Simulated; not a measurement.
# As8Ba2Cu2Li2IrSn, PBE: a self-consistent calculation at fixed positions

Program: an electronic-structure code (development build), plane waves with its own PAW datasets. The cell is a stack of two films. It was generated, and needn't be a real material.

## Input

Lengths are in Å, energies in eV and positions fractional. Keys for the starting density, mixing and convergence are left out.

```yaml
crystal:
  lattice:
    - [4.75838, -0.100334, 0.046153]
    - [0.132736, -6.097117, 0.024076]
    - [0.10281, -0.04054, 10.653478]
  atoms:
    - { symbol: As, position: [0.412665, 0.531285, 0.15944] }
    - { symbol: As, position: [0.896985, 0.035167, 0.724097] }
    - { symbol: As, position: [0.883903, 0.239724, 0.095297] }
    - { symbol: As, position: [0.895442, 0.763636, 0.050839] }
    - { symbol: As, position: [0.896465, 0.340866, 0.366085] }
    - { symbol: As, position: [0.428567, 0.82697, 0.527312] }
    - { symbol: As, position: [0.903475, 0.81367, 0.319571] }
    - { symbol: As, position: [0.405065, 0.299511, 0.567405] }
    - { symbol: Ba, position: [0.902156, 0.57948, 0.608938] }
    - { symbol: Ba, position: [0.401048, 0.078431, 0.262719] }
    - { symbol: Cu, position: [0.916772, 0.555745, 0.200273] }
    - { symbol: Cu, position: [0.406896, 0.051554, 0.68291] }
    - { symbol: Li, position: [0.103103, 0.376248, 0.872802] }
    - { symbol: Li, position: [0.128653, 0.894186, 0.855703] }
    - { symbol: Ir, position: [0.641539, 0.108895, 0.873081] }
    - { symbol: Sn, position: [0.637729, 0.640913, 0.870315] }
kpoints:
  mp_grid: { grid: [4, 3, 2], shift: [0.5, 0.5, 0.0] }
magnetization:
  spin_polarized: false
scf:
  occupations: { method: fermi_dirac }
  lower_state_search: "off"
hamiltonian:
  pseudopotentials: { kind: paw }
  xc: pbe
basis:
  ecutwfc: 420
```

## Result

- Free energy: -82359.3064 eV per cell, -5147.4567 eV per atom (its zero depends on the PAW datasets)
- Energy extrapolated to zero smearing: -82359.1708 eV per cell
- Valence electrons: 215
- k-points at the start of the run: 12
- Spin: not polarised

Electrons near each atom are the smooth valence density's integral over a sphere (radii in Å: As 1.40, Ba 1.40, Cu 1.40, Li 1.40, Ir 1.40, Sn 1.40). The spheres may overlap, only waves up to 11 Å⁻¹ are summed, and the values aren't ionic charges.

| Atom | Electrons |
|---|---|
| As 1 | 13.99 |
| As 2 | 15.03 |
| As 3 | 14.08 |
| As 4 | 14.47 |
| As 5 | 14.11 |
| As 6 | 14.17 |
| As 7 | 14.31 |
| As 8 | 14.48 |
| Ba 9 | 7.63 |
| Ba 10 | 7.57 |
| Cu 11 | 20.09 |
| Cu 12 | 19.79 |
| Li 13 | 2.77 |
| Li 14 | 3.67 |
| Ir 15 | 16.39 |
| Sn 16 | 12.39 |

Long-wave Fourier components of the smooth valence density, as its integral over the cell times exp(-iG·r), in electrons:

| h k l | d, Å | Re | Im |
|---|---|---|---|
| 0 0 1 | 10.652 | 2.45 | -4.50 |
| 0 1 0 | 6.093 | 6.38 | 0.00 |
| 0 0 2 | 5.326 | -24.0 | -25.1 |
| 0 1 1 | 5.305 | 1.11 | 52.7 |
| 0 1 -1 | 5.273 | -24.5 | -39.0 |
| 1 0 0 | 4.754 | 5.54 | 34.1 |
| 1 0 1 | 4.373 | 27.0 | -11.6 |
| 1 0 -1 | 4.311 | 7.67 | 66.1 |
| 0 1 2 | 4.024 | -11.6 | 14.4 |
| 0 1 -2 | 3.996 | -4.67 | -5.17 |
| 1 1 0 | 3.828 | -24.4 | 3.54 |
| 1 -1 0 | 3.673 | -11.0 | -15.9 |
| 1 1 1 | 3.626 | 8.62 | 10.8 |
| 1 0 2 | 3.581 | -36.8 | -0.82 |

This state isn't known to be the ground state.
